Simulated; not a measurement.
# In3Rh3Dy3, PBE: a self-consistent calculation at fixed positions

Program: an electronic-structure code (development build), plane waves with its own PAW datasets. The cell is a crystal's, with a point defect. It was generated, and needn't be a real material.

## Input

Lengths are in Å, energies in eV and positions fractional. Keys for the starting density, mixing and convergence are left out.

```yaml
crystal:
  lattice:
    - [7.31238, -0.01535, -0.013478]
    - [-3.669483, 6.314502, 0.03342]
    - [-0.007002, 0.016007, 3.798606]
  atoms:
    - { symbol: In, position: [0.243459, 0.007537, 0.014115] }
    - { symbol: Rh, position: [0.712506, 0.742136, 0.970031] }
    - { symbol: In, position: [0.009307, 0.26553, 0.011981] }
    - { symbol: Rh, position: [0.00238, 0.988664, 0.502564] }
    - { symbol: Rh, position: [0.30674, 0.651773, 0.012385] }
    - { symbol: In, position: [0.645392, 0.333662, 0.977128] }
    - { symbol: Dy, position: [0.561569, 0.967712, 0.475085] }
    - { symbol: Dy, position: [0.402818, 0.40147, 0.541] }
    - { symbol: Dy, position: [0.020545, 0.592892, 0.505944] }
kpoints:
  mp_grid: { grid: [3, 3, 5], shift: [0.0, 0.5, 0.0] }
magnetization:
  spin_polarized: false
scf:
  occupations: { method: fermi_dirac }
  lower_state_search: "off"
hamiltonian:
  pseudopotentials: { kind: paw }
  xc: pbe
basis:
  ecutwfc: 420
```

## Result

- Free energy: -67810.4265 eV per cell, -7534.4918 eV per atom (its zero depends on the PAW datasets)
- Energy extrapolated to zero smearing: -67809.2973 eV per cell
- Valence electrons: 150
- k-points at the start of the run: 23
- Spin: not polarised

Electrons near each atom are the smooth valence density's integral over a sphere (radii in Å: In 1.40, Rh 1.40, Dy 1.40). The spheres may overlap, only waves up to 11 Å⁻¹ are summed, and the values aren't ionic charges.

| Atom | Electrons |
|---|---|
| In 1 | 11.87 |
| Rh 2 | 16.19 |
| In 3 | 11.75 |
| Rh 4 | 16.42 |
| Rh 5 | 16.54 |
| In 6 | 11.86 |
| Dy 7 | 18.03 |
| Dy 8 | 18.14 |
| Dy 9 | 18.12 |

Long-wave Fourier components of the smooth valence density, as the integral over the cell of the density times exp(-iG·r), in electrons:

| h k l | d, Å | Re | Im |
|---|---|---|---|
| 1 -1 0 | 6.338 | 5.01 | 5.59 |
| 1 0 0 | 6.315 | -2.12 | -8.45 |
| 0 1 0 | 6.307 | -1.72 | 10.3 |
| 0 0 1 | 3.799 | -3.94 | 3.42 |
| 2 -1 0 | 3.656 | 1.79 | -1.54 |
| 1 -2 0 | 3.651 | 13.1 | 7.85 |
| 1 1 0 | 3.638 | -0.40 | 9.49 |
| 1 -1 -1 | 3.269 | -2.19 | -3.24 |
| 0 1 1 | 3.266 | -5.59 | -3.99 |
| 1 0 1 | 3.256 | -6.80 | 0.60 |
| 1 0 -1 | 3.253 | -3.22 | 4.10 |
| 1 -1 1 | 3.248 | 3.32 | 10.8 |
| 0 1 -1 | 3.242 | -7.71 | 7.83 |
| 2 -2 0 | 3.169 | 22.3 | -6.81 |

This state isn't known to be the ground state. Spin polarisation was switched off, and a magnetic state may lie much lower.
